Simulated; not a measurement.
# Zn4Sr4In4, r2SCAN: a self-consistent calculation at fixed positions

Program: an electronic-structure code (development build), plane waves with its own PAW datasets. The cell is a known structure type with other elements put in, then strained and with its atoms displaced. It was generated, and needn't be a real material.

## Input

Lengths are in Å, energies in eV and positions fractional. Keys for the starting density, mixing and convergence are left out.

```yaml
crystal:
  lattice:
    - [4.499282, 0.008256, 0.003311]
    - [-2.242491, 3.89403, -0.010439]
    - [0.013577, -0.041585, 18.505616]
  atoms:
    - { symbol: Zn, position: [0.333851, 0.699491, 0.167883] }
    - { symbol: Zn, position: [0.709877, 0.366442, 0.657852] }
    - { symbol: Zn, position: [0.332826, 0.629564, 0.345187] }
    - { symbol: Zn, position: [0.628394, 0.294469, 0.834044] }
    - { symbol: Sr, position: [0.003207, 0.005254, 0.005132] }
    - { symbol: Sr, position: [0.01648, 0.006193, 0.503981] }
    - { symbol: In, position: [0.341141, 0.674608, 0.624024] }
    - { symbol: In, position: [0.648383, 0.331718, 0.115422] }
    - { symbol: In, position: [0.367343, 0.713783, 0.877391] }
    - { symbol: In, position: [0.674662, 0.350854, 0.373709] }
    - { symbol: Sr, position: [0.007319, 0.044561, 0.24396] }
    - { symbol: Sr, position: [0.012595, 0.982962, 0.764309] }
kpoints:
  mp_grid: { grid: [5, 5, 1], shift: [0.5, 0.5, 0.0] }
magnetization:
  spin_polarized: false
scf:
  occupations: { method: fermi_dirac }
  lower_state_search: "off"
hamiltonian:
  pseudopotentials: { kind: paw }
  xc: r2scan
basis:
  ecutwfc: 500
```

## Result

- Free energy: -49972.8648 eV per cell, -4164.4054 eV per atom (its zero depends on the PAW datasets)
- Energy extrapolated to zero smearing: -49972.7141 eV per cell
- Valence electrons: 140
- k-points at the start of the run: 13
- Spin: not polarised

Electrons near each atom are the smooth valence density's integral over a sphere (radii in Å: Zn 1.40, Sr 1.40, In 1.40). The spheres may overlap, only waves up to 11 Å⁻¹ are summed, and the values aren't ionic charges.

| Atom | Electrons |
|---|---|
| Zn 1 | 11.28 |
| Zn 2 | 11.26 |
| Zn 3 | 11.32 |
| Zn 4 | 11.42 |
| Sr 5 | 7.99 |
| Sr 6 | 7.97 |
| In 7 | 11.57 |
| In 8 | 11.56 |
| In 9 | 11.62 |
| In 10 | 11.59 |
| Sr 11 | 8.10 |
| Sr 12 | 8.13 |

Long-wave Fourier components of the smooth valence density, as its integral over the cell times exp(-iG·r), in electrons:

| h k l | d, Å | Re | Im |
|---|---|---|---|
| 0 0 1 | 18.506 | 0.59 | 0.25 |
| 0 0 2 | 9.253 | -18.5 | 0.29 |
| 0 0 3 | 6.168 | -1.50 | -0.77 |
| 0 0 4 | 4.626 | -38.0 | -4.54 |
| 1 0 0 | 3.903 | -15.7 | -0.84 |
| 0 1 0 | 3.898 | -11.3 | -0.01 |
| 1 -1 0 | 3.891 | -13.4 | -1.08 |
| 1 0 -1 | 3.820 | 3.70 | 0.72 |
| 1 0 1 | 3.818 | -9.74 | -1.01 |
| 0 1 -1 | 3.818 | 4.29 | -3.37 |
| 0 1 1 | 3.811 | 9.83 | 2.66 |
| 1 -1 1 | 3.810 | 7.11 | -4.05 |
| 1 -1 -1 | 3.805 | -8.60 | 0.41 |
| 0 0 5 | 3.701 | 7.32 | -2.02 |

This state isn't known to be the ground state.
